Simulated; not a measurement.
# Ir3PrB2, r2SCAN: a self-consistent calculation at fixed positions

Program: an electronic-structure code (development build), plane waves with its own PAW datasets. The cell is strained, with displaced atoms. It was generated, and needn't be a real material.

## Input

Lengths are in Å, energies in eV and positions fractional. Keys for the starting density, mixing and convergence are left out.

```yaml
crystal:
  lattice:
    - [2.940576, 5.007035, -0.09062]
    - [-2.707821, 4.872653, -0.088313]
    - [-0.001299, -0.058175, 3.098078]
  atoms:
    - { symbol: Ir, position: [0.498563, 0.496098, 0.504274], spin: 1.0 }
    - { symbol: Ir, position: [0.511673, 0.987877, 0.499398], spin: 1.0 }
    - { symbol: Ir, position: [0.000438, 0.494579, 0.510813], spin: 1.0 }
    - { symbol: Pr, position: [0.999958, 0.003215, 0.012842], spin: 2.0 }
    - { symbol: B, position: [0.339337, 0.330056, 0.015731], spin: 0.0 }
    - { symbol: B, position: [0.659104, 0.666644, 0.987501], spin: 0.0 }
kpoints:
  mp_grid: { grid: [4, 4, 6], shift: [0.0, 0.0, 0.0] }
magnetization:
  spin_polarized: true
scf:
  occupations: { method: fermi_dirac }
hamiltonian:
  pseudopotentials: { kind: paw }
  xc: r2scan
basis:
  ecutwfc: 500
```

## Result

- Free energy: -43112.0075 eV per cell, -7185.3346 eV per atom (its zero depends on the PAW datasets)
- Energy extrapolated to zero smearing: -43111.9637 eV per cell
- Valence electrons: 70
- k-points at the start of the run: 52
- Spin: collinear
- Total spin moment of the cell: about 2.2 μB

Electrons near each atom are the smooth valence density's integral over a sphere (radii in Å: Ir 1.40, Pr 1.40, B 1.15). The spheres may overlap, only waves up to 11 Å⁻¹ are summed, and the values aren't ionic charges. The spin moments are the program's own, from other spheres that don't overlap.

| Atom | Electrons | Spin moment, μB |
|---|---|---|
| Ir 1 | 16.22 | -0.09 |
| Ir 2 | 16.25 | 0.00 |
| Ir 3 | 16.11 | -0.04 |
| Pr 4 | 10.50 | 2.16 |
| B 5 | 2.99 | 0.00 |
| B 6 | 3.06 | 0.00 |

Long-wave Fourier components of the smooth valence density, as the integral over the cell of the density times exp(-iG·r), in electrons:

| h k l | d, Å | Re | Im |
|---|---|---|---|
| 1 0 0 | 5.002 | -6.95 | 0.85 |
| 1 1 0 | 4.933 | -6.69 | -0.23 |
| 0 1 0 | 4.802 | -6.75 | 0.04 |
| 0 0 1 | 3.096 | -22.1 | 0.43 |
| 2 1 0 | 2.902 | -2.00 | -1.42 |
| 1 -1 0 | 2.822 | -1.92 | 1.72 |
| 1 2 0 | 2.785 | -2.06 | -0.83 |
| 1 1 -1 | 2.667 | 12.2 | 0.58 |
| 1 0 -1 | 2.655 | 12.3 | -0.58 |
| 0 1 -1 | 2.624 | 12.2 | 0.97 |
| 1 0 1 | 2.612 | 11.7 | -0.49 |
| 0 1 1 | 2.581 | 11.6 | -1.43 |
| 1 1 1 | 2.580 | 12.0 | -0.76 |
| 2 0 0 | 2.501 | 27.4 | -1.09 |

This state isn't known to be the ground state. An open f shell has many self-consistent states, and a run often ends in a higher one.
